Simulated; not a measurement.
# In2Ag4Tm2, r2SCAN: a self-consistent calculation at fixed positions

Program: an electronic-structure code (development build), plane waves with its own PAW datasets. The cell matches entry 1509654 of the Crystallography Open Database, at 1.006 times its volume per atom.

## Input

Lengths are in Å, energies in eV and positions fractional. Keys for the starting density, mixing and convergence are left out.

```yaml
crystal:
  lattice:
    - [0.0, 6.88150177, 6.88150177]
    - [3.44075088, 0.0, 3.44075088]
    - [3.44075088, 3.44075088, 0.0]
  atoms:
    - { symbol: In, position: [0.0, 0.0, 0.0], spin: 0.0 }
    - { symbol: In, position: [0.5, 0.0, 0.0], spin: 0.0 }
    - { symbol: Ag, position: [0.125, 0.25, 0.25], spin: 0.0 }
    - { symbol: Ag, position: [0.625, 0.25, 0.25], spin: 0.0 }
    - { symbol: Ag, position: [0.375, 0.75, 0.75], spin: 0.0 }
    - { symbol: Ag, position: [0.875, 0.75, 0.75], spin: 0.0 }
    - { symbol: Tm, position: [0.25, 0.5, 0.5], spin: 2.0 }
    - { symbol: Tm, position: [0.75, 0.5, 0.5], spin: 2.0 }
kpoints:
  mp_grid: { grid: [3, 5, 5], shift: [0.0, 0.0, 0.0] }
magnetization:
  spin_polarized: true
scf:
  occupations: { method: fermi_dirac }
hamiltonian:
  pseudopotentials: { kind: paw }
  xc: r2scan
basis:
  ecutwfc: 500
```

## Result

- Free energy: -67488.1908 eV per cell, -8436.0238 eV per atom (its zero depends on the PAW datasets)
- Energy extrapolated to zero smearing: -67488.0754 eV per cell
- Valence electrons: 148
- k-points at the start of the run: 38 (the crystal's symmetry wasn't imposed)
- Spin: collinear
- Total spin moment of the cell: about 3.2 μB

Electrons near each atom are the smooth valence density's integral over a sphere (radii in Å: In 1.40, Ag 1.40, Tm 1.40). The spheres may overlap, only waves up to 11 Å⁻¹ are summed, and the values aren't ionic charges. The spin moments are the program's own, from other spheres that don't overlap.

| Atom | Electrons | Spin moment, μB |
|---|---|---|
| In 1 | 11.53 | 0.00 |
| In 2 | 11.53 | 0.00 |
| Ag 3 | 18.16 | 0.00 |
| Ag 4 | 18.16 | 0.00 |
| Ag 5 | 18.16 | 0.00 |
| Ag 6 | 18.16 | 0.00 |
| Tm 7 | 20.83 | 1.59 |
| Tm 8 | 20.83 | 1.59 |

Long-wave Fourier components of the smooth valence density, as the integral over the cell of the density times exp(-iG·r), in electrons:

| h k l | d, Å | Re | Im |
|---|---|---|---|
| 2 0 0 | 3.973 | -17.3 | 0.00 |
| 2 1 1 | 3.973 | -17.3 | 0.00 |
| 0 0 1 | 3.973 | -17.3 | 0.00 |
| 0 1 0 | 3.973 | -17.3 | 0.00 |
| 2 0 1 | 3.441 | -4.70 | 0.00 |
| 2 1 0 | 3.441 | -4.70 | 0.00 |
| 0 1 1 | 3.441 | -4.70 | 0.00 |
| 4 1 1 | 2.433 | 81.6 | 0.00 |
| 2 0 -1 | 2.433 | 81.6 | 0.00 |
| 2 -1 0 | 2.433 | 81.6 | 0.00 |
| 0 1 -1 | 2.433 | 81.6 | 0.00 |
| 2 1 2 | 2.433 | 81.6 | 0.00 |
| 2 2 1 | 2.433 | 81.6 | 0.00 |
| 3 2 2 | 2.099 | 0.00 | 0.02 |

This state isn't known to be the ground state. An open f shell has many self-consistent states, and a run often ends in a higher one.
